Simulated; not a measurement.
# Br3Rh3As3, PBE: a self-consistent calculation at fixed positions

Program: an electronic-structure code (development build), plane waves with its own PAW datasets. The cell is a known structure type with other elements put in, at an estimated volume. It was generated, and needn't be a real material.

## Input

Lengths are in Å, energies in eV and positions fractional. Keys for the starting density, mixing and convergence are left out.

```yaml
crystal:
  lattice:
    - [7.123426, 0.0, 0.0]
    - [-3.561713, 6.169072, 0.0]
    - [0.0, 0.0, 4.081519]
  atoms:
    - { symbol: Br, position: [0.58, 0.0, 0.5] }
    - { symbol: Br, position: [0.42, 0.42, 0.5] }
    - { symbol: Br, position: [0.0, 0.58, 0.5] }
    - { symbol: Rh, position: [0.255, 0.0, 0.0] }
    - { symbol: Rh, position: [0.745, 0.745, 0.0] }
    - { symbol: Rh, position: [0.0, 0.255, 0.0] }
    - { symbol: As, position: [0.0, 0.0, 0.5] }
    - { symbol: As, position: [0.3333, 0.6667, 0.0] }
    - { symbol: As, position: [0.6667, 0.3333, 0.0] }
kpoints:
  mp_grid: { grid: [3, 3, 5], shift: [0.0, 0.0, 0.0] }
magnetization:
  spin_polarized: false
scf:
  occupations: { method: fermi_dirac }
  lower_state_search: "off"
hamiltonian:
  pseudopotentials: { kind: paw }
  xc: pbe
basis:
  ecutwfc: 420
```

## Result

- Free energy: -42123.1101 eV per cell, -4680.3456 eV per atom (its zero depends on the PAW datasets)
- Energy extrapolated to zero smearing: -42123.0159 eV per cell
- Valence electrons: 117
- k-points at the start of the run: 12
- Spin: not polarised

Electrons near each atom are the smooth valence density's integral over a sphere (radii in Å: Br 1.40, Rh 1.40, As 1.40). The spheres may overlap, only waves up to 11 Å⁻¹ are summed, and the values aren't ionic charges.

| Atom | Electrons |
|---|---|
| Br 1 | 6.00 |
| Br 2 | 6.00 |
| Br 3 | 6.00 |
| Rh 4 | 15.99 |
| Rh 5 | 15.99 |
| Rh 6 | 15.99 |
| As 7 | 13.86 |
| As 8 | 13.74 |
| As 9 | 13.74 |

Long-wave Fourier components of the smooth valence density, as its integral over the cell times exp(-iG·r), in electrons:

| h k l | d, Å | Re | Im |
|---|---|---|---|
| 0 1 0 | 6.169 | 9.96 | 0.00 |
| 1 0 0 | 6.169 | 9.96 | 0.00 |
| 1 -1 0 | 6.169 | 9.94 | 0.00 |
| 0 0 1 | 4.082 | 38.2 | 0.00 |
| 1 1 0 | 3.562 | 15.6 | -18.4 |
| 1 -2 0 | 3.562 | 15.6 | -18.4 |
| 2 -1 0 | 3.562 | 15.6 | 18.4 |
| 0 1 1 | 3.404 | -7.87 | 0.00 |
| 0 1 -1 | 3.404 | -7.87 | 0.00 |
| 1 0 1 | 3.404 | -7.87 | 0.00 |
| 1 0 -1 | 3.404 | -7.87 | 0.00 |
| 1 -1 1 | 3.404 | -7.88 | 0.00 |
| 1 -1 -1 | 3.404 | -7.88 | 0.00 |
| 0 2 0 | 3.084 | -4.75 | 0.00 |

This state isn't known to be the ground state.
